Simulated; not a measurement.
# Ru2N2, PBE: a self-consistent calculation at fixed positions

Program: an electronic-structure code (development build), plane waves with its own PAW datasets. The cell is a known structure type with other elements put in, at an estimated volume. It was generated, and needn't be a real material.

## Input

Lengths are in Å, energies in eV and positions fractional. Keys for the starting density, mixing and convergence are left out.

```yaml
crystal:
  lattice:
    - [2.14712092, 2.14712092, 0.0]
    - [-2.14712092, 2.14712092, 0.0]
    - [0.0, 0.0, 4.29424184]
  atoms:
    - { symbol: Ru, position: [0.0, 0.0, 0.0], spin: 5.0 }
    - { symbol: Ru, position: [0.5, 0.5, 0.5], spin: 5.0 }
    - { symbol: "N", position: [0.0, 0.0, 0.5] }
    - { symbol: "N", position: [0.5, 0.5, 0.0] }
kpoints:
  mp_grid: { grid: [6, 6, 4], shift: [0.5, 0.5, 0.5] }
magnetization:
  spin_polarized: true
scf:
  occupations: { method: fermi_dirac }
hamiltonian:
  pseudopotentials: { kind: paw }
  xc: pbe
basis:
  ecutwfc: 420
```

## Result

- Free energy: -12521.7821 eV per cell, -3130.4455 eV per atom (its zero depends on the PAW datasets)
- Energy extrapolated to zero smearing: -12521.6932 eV per cell
- Valence electrons: 42
- k-points at the start of the run: 12
- Spin: collinear
- Total spin moment of the cell: about 1.2 μB

Electrons near each atom are the smooth valence density's integral over a sphere (radii in Å: Ru 1.40, N 1.02). The spheres may overlap, only waves up to 11 Å⁻¹ are summed, and the values aren't ionic charges. The spin moments are the program's own, from other spheres that don't overlap.

| Atom | Electrons | Spin moment, μB |
|---|---|---|
| Ru 1 | 15.44 | 0.40 |
| Ru 2 | 15.44 | 0.40 |
| N 3 | 4.96 | 0.09 |
| N 4 | 4.96 | 0.09 |

Long-wave Fourier components of the smooth valence density, as its integral over the cell times exp(-iG·r), in electrons:

| h k l | d, Å | Re | Im |
|---|---|---|---|
| 0 1 1 | 2.479 | 10.2 | 0.00 |
| 0 1 -1 | 2.479 | 10.2 | 0.00 |
| 1 0 1 | 2.479 | 10.2 | 0.00 |
| 1 0 -1 | 2.479 | 10.2 | 0.00 |
| 1 -1 0 | 2.147 | 17.5 | 0.00 |
| 0 0 2 | 2.147 | 17.5 | 0.00 |
| 1 1 0 | 2.147 | 17.5 | 0.00 |
| 1 -1 2 | 1.518 | 8.63 | 0.00 |
| 1 -1 -2 | 1.518 | 8.63 | 0.00 |
| 2 0 0 | 1.518 | 8.60 | 0.00 |
| 0 2 0 | 1.518 | 8.60 | 0.00 |
| 1 1 2 | 1.518 | 8.63 | 0.00 |
| 1 1 -2 | 1.518 | 8.63 | 0.00 |
| 0 1 3 | 1.295 | 2.60 | 0.00 |

This state isn't known to be the ground state.
